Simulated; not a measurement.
# Sc2Co4, a composed functional: a self-consistent calculation at fixed positions

Program: an electronic-structure code (development build), plane waves with its own PAW datasets. The cell matches entry 1524430 of the Crystallography Open Database, at 0.967 times its volume per atom.

## Input

Lengths are in Å, energies in eV and positions fractional. Keys for the starting density, mixing and convergence are left out.

```yaml
crystal:
  lattice:
    - [0.0, 3.40615278, 3.40615278]
    - [3.40615278, 0.0, 3.40615278]
    - [3.40615278, 3.40615278, 0.0]
  atoms:
    - { symbol: Sc, position: [0.0, 0.0, 0.0] }
    - { symbol: Sc, position: [0.25, 0.25, 0.25] }
    - { symbol: Co, position: [0.625, 0.625, 0.625] }
    - { symbol: Co, position: [0.125, 0.625, 0.625] }
    - { symbol: Co, position: [0.625, 0.625, 0.125] }
    - { symbol: Co, position: [0.625, 0.125, 0.625] }
kpoints:
  mp_grid: { grid: [3, 3, 3], shift: [0, 0, 0] }
magnetization:
  spin_polarized: false
scf:
  occupations: { method: gaussian, width: 0.0137 }
hamiltonian:
  pseudopotentials: { kind: paw }
  xc:
    exchange: pbe
    correlation: pbe
    exx: { coeff: 0.173, omega: 0.279 }
basis:
  ecutwfc: 420
```

## Result

The hybrid ran on the mesh above. Its free energy and density were then corrected to a 5×5×5 mesh, by adding the change that a PBE run showed between the two meshes.

- Free energy: -24770.2127 eV per cell, -4128.3688 eV per atom (its zero depends on the PAW datasets)
- Valence electrons: 90
- k-points at the start of the run: 4
- Spin: not polarised

Electrons near each atom are the smooth valence density's integral over a sphere (radii in Å: Sc 1.40, Co 1.39). The spheres may overlap, only waves up to 11 Å⁻¹ are summed, and the values aren't ionic charges.

| Atom | Electrons |
|---|---|
| Sc 1 | 9.74 |
| Sc 2 | 9.74 |
| Co 3 | 17.12 |
| Co 4 | 17.12 |
| Co 5 | 17.12 |
| Co 6 | 17.12 |

Long-wave Fourier components of the smooth valence density, as its integral over the cell times exp(-iG·r), in electrons:

| h k l | d, Å | Re | Im |
|---|---|---|---|
| 0 1 0 | 3.933 | -12.4 | 12.4 |
| 1 0 0 | 3.933 | -12.4 | 12.4 |
| 1 1 1 | 3.933 | -12.4 | -12.4 |
| 0 0 1 | 3.933 | -12.4 | 12.4 |
| 0 1 -1 | 2.409 | 10.1 | 0.00 |
| 1 0 -1 | 2.409 | 10.1 | 0.00 |
| 1 2 1 | 2.409 | 10.1 | 0.00 |
| 1 -1 0 | 2.409 | 10.1 | 0.00 |
| 2 1 1 | 2.409 | 10.1 | 0.00 |
| 1 1 2 | 2.409 | 10.1 | 0.00 |
| 1 2 0 | 2.054 | 18.1 | 18.1 |
| 2 1 0 | 2.054 | 18.1 | 18.1 |
| 0 2 1 | 2.054 | 18.1 | 18.1 |
| 1 1 -1 | 2.054 | 18.1 | -18.1 |

This state isn't known to be the ground state.
